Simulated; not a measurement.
# Mo6NaSe8, PBE: a self-consistent calculation at fixed positions

Program: an electronic-structure code (development build), plane waves with its own PAW datasets. The cell is disordered. It was generated, and needn't be a real material.

## Input

Lengths are in Å, energies in eV and positions fractional. Keys for the starting density, mixing and convergence are left out.

```yaml
crystal:
  lattice:
    - [7.517107, 0.494319, -1.473476]
    - [0.460441, 7.22997, 0.542367]
    - [-1.268509, -1.082234, 6.054214]
  atoms:
    - { symbol: Mo, position: [0.896876, 0.451193, 0.707623] }
    - { symbol: Mo, position: [0.834005, 0.068974, 0.772124] }
    - { symbol: Mo, position: [0.217357, 0.89733, 0.801288] }
    - { symbol: Mo, position: [0.478203, 0.527977, 0.480234] }
    - { symbol: Mo, position: [0.795435, 0.784345, 0.372175] }
    - { symbol: Mo, position: [0.114751, 0.762068, 0.168881] }
    - { symbol: Na, position: [0.465694, 0.190064, 0.135751] }
    - { symbol: Se, position: [0.391495, 0.569219, 0.012474] }
    - { symbol: Se, position: [0.009029, 0.082144, 0.400914] }
    - { symbol: Se, position: [0.138158, 0.565027, 0.535016] }
    - { symbol: Se, position: [0.4275, 0.916438, 0.526082] }
    - { symbol: Se, position: [0.322259, 0.248117, 0.644293] }
    - { symbol: Se, position: [0.742419, 0.428633, 0.147201] }
    - { symbol: Se, position: [0.114824, 0.367306, 0.161887] }
    - { symbol: Se, position: [0.704573, 0.753817, 0.853421] }
kpoints:
  mp_grid: { grid: [3, 3, 3], shift: [0.5, 0.5, 0.0] }
magnetization:
  spin_polarized: false
scf:
  occupations: { method: gaussian, width: 0.2473 }
  lower_state_search: "off"
hamiltonian:
  pseudopotentials: { kind: paw }
  xc: pbe
basis:
  ecutwfc: 420
```

## Result

- Free energy: -74964.0686 eV per cell, -4997.6046 eV per atom (its zero depends on the PAW datasets)
- Energy extrapolated to zero smearing: -74963.8225 eV per cell
- Valence electrons: 221
- k-points at the start of the run: 14
- Spin: not polarised

Electrons near each atom are the smooth valence density's integral over a sphere (radii in Å: Mo 1.40, Na 1.40, Se 1.40). The spheres may overlap, only waves up to 11 Å⁻¹ are summed, and the values aren't ionic charges.

| Atom | Electrons |
|---|---|
| Mo 1 | 12.27 |
| Mo 2 | 12.18 |
| Mo 3 | 12.30 |
| Mo 4 | 12.32 |
| Mo 5 | 12.21 |
| Mo 6 | 12.29 |
| Na 7 | 8.34 |
| Se 8 | 14.98 |
| Se 9 | 14.95 |
| Se 10 | 15.21 |
| Se 11 | 15.05 |
| Se 12 | 15.05 |
| Se 13 | 14.90 |
| Se 14 | 15.01 |
| Se 15 | 14.99 |

Long-wave Fourier components of the smooth valence density, as its integral over the cell times exp(-iG·r), in electrons:

| h k l | d, Å | Re | Im |
|---|---|---|---|
| 0 1 0 | 7.199 | -20.2 | 12.3 |
| 1 0 0 | 7.036 | 10.4 | -15.6 |
| 0 0 1 | 5.756 | -15.8 | 2.89 |
| 1 0 -1 | 5.651 | -3.44 | 22.4 |
| 1 1 0 | 5.229 | -3.35 | -4.53 |
| 1 -1 0 | 4.856 | 11.6 | 7.60 |
| 1 1 -1 | 4.763 | 7.01 | 10.7 |
| 0 1 -1 | 4.669 | -9.38 | -15.2 |
| 0 1 1 | 4.340 | -20.8 | 15.7 |
| 1 -1 -1 | 4.184 | 3.37 | -2.79 |
| 1 0 1 | 3.794 | -6.04 | 3.23 |
| 2 0 -1 | 3.705 | 3.92 | 11.0 |
| 0 2 0 | 3.600 | 12.2 | 8.12 |
| 2 0 0 | 3.518 | -9.52 | 12.1 |

This state isn't known to be the ground state.
